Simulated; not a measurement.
# Au3CsGa, PBE: a self-consistent calculation at fixed positions

Program: an electronic-structure code (development build), plane waves with its own PAW datasets. The cell is a known structure type with other elements put in, at an estimated volume. It was generated, and needn't be a real material.

## Input

Lengths are in Å, energies in eV and positions fractional. Keys for the starting density, mixing and convergence are left out.

```yaml
crystal:
  lattice:
    - [3.554787, 2.052354, 3.00827]
    - [-3.554787, 2.052354, 3.00827]
    - [0.0, -4.104716, 3.00827]
  atoms:
    - { symbol: Au, position: [0.50693, 0.99874, 0.50693] }
    - { symbol: Au, position: [0.50693, 0.50693, 0.99874] }
    - { symbol: Au, position: [0.99874, 0.50693, 0.50693] }
    - { symbol: Cs, position: [0.01, 0.01, 0.01] }
    - { symbol: Ga, position: [0.53943, 0.53943, 0.53943] }
kpoints:
  mp_grid: { grid: [4, 4, 4], shift: [0.0, 0.0, 0.0] }
magnetization:
  spin_polarized: false
scf:
  occupations: { method: fermi_dirac, width: 0.0387 }
  lower_state_search: "off"
hamiltonian:
  pseudopotentials: { kind: paw }
  xc: pbe
basis:
  ecutwfc: 420
```

## Result

- Free energy: -48901.9284 eV per cell, -9780.3857 eV per atom (its zero depends on the PAW datasets)
- Energy extrapolated to zero smearing: -48901.9257 eV per cell
- Valence electrons: 79
- k-points at the start of the run: 13
- Spin: not polarised

Electrons near each atom are the smooth valence density's integral over a sphere (radii in Å: Au 1.40, Cs 1.40, Ga 1.40). The spheres may overlap, only waves up to 11 Å⁻¹ are summed, and the values aren't ionic charges.

| Atom | Electrons |
|---|---|
| Au 1 | 17.82 |
| Au 2 | 17.82 |
| Au 3 | 17.82 |
| Cs 4 | 6.71 |
| Ga 5 | 12.53 |

Long-wave Fourier components of the smooth valence density, as its integral over the cell times exp(-iG·r), in electrons:

| h k l | d, Å | Re | Im |
|---|---|---|---|
| 1 0 0 | 5.086 | -20.8 | 3.91 |
| 0 1 0 | 5.086 | -20.8 | 3.91 |
| 0 0 1 | 5.086 | -20.8 | 3.91 |
| 1 0 1 | 3.640 | -0.80 | -5.54 |
| 1 1 0 | 3.640 | -0.80 | -5.54 |
| 0 1 1 | 3.640 | -0.80 | -5.54 |
| 1 -1 0 | 3.555 | 0.47 | 0.00 |
| 0 1 -1 | 3.555 | 0.47 | 0.00 |
| 1 0 -1 | 3.555 | 0.47 | 0.00 |
| 1 1 1 | 3.008 | 31.5 | 2.90 |
| 1 -1 1 | 2.914 | 28.4 | 1.15 |
| 1 1 -1 | 2.914 | 28.4 | 1.15 |
| 1 -1 -1 | 2.914 | 28.4 | -1.15 |
| 2 0 0 | 2.543 | 38.8 | -5.65 |

This state isn't known to be the ground state.
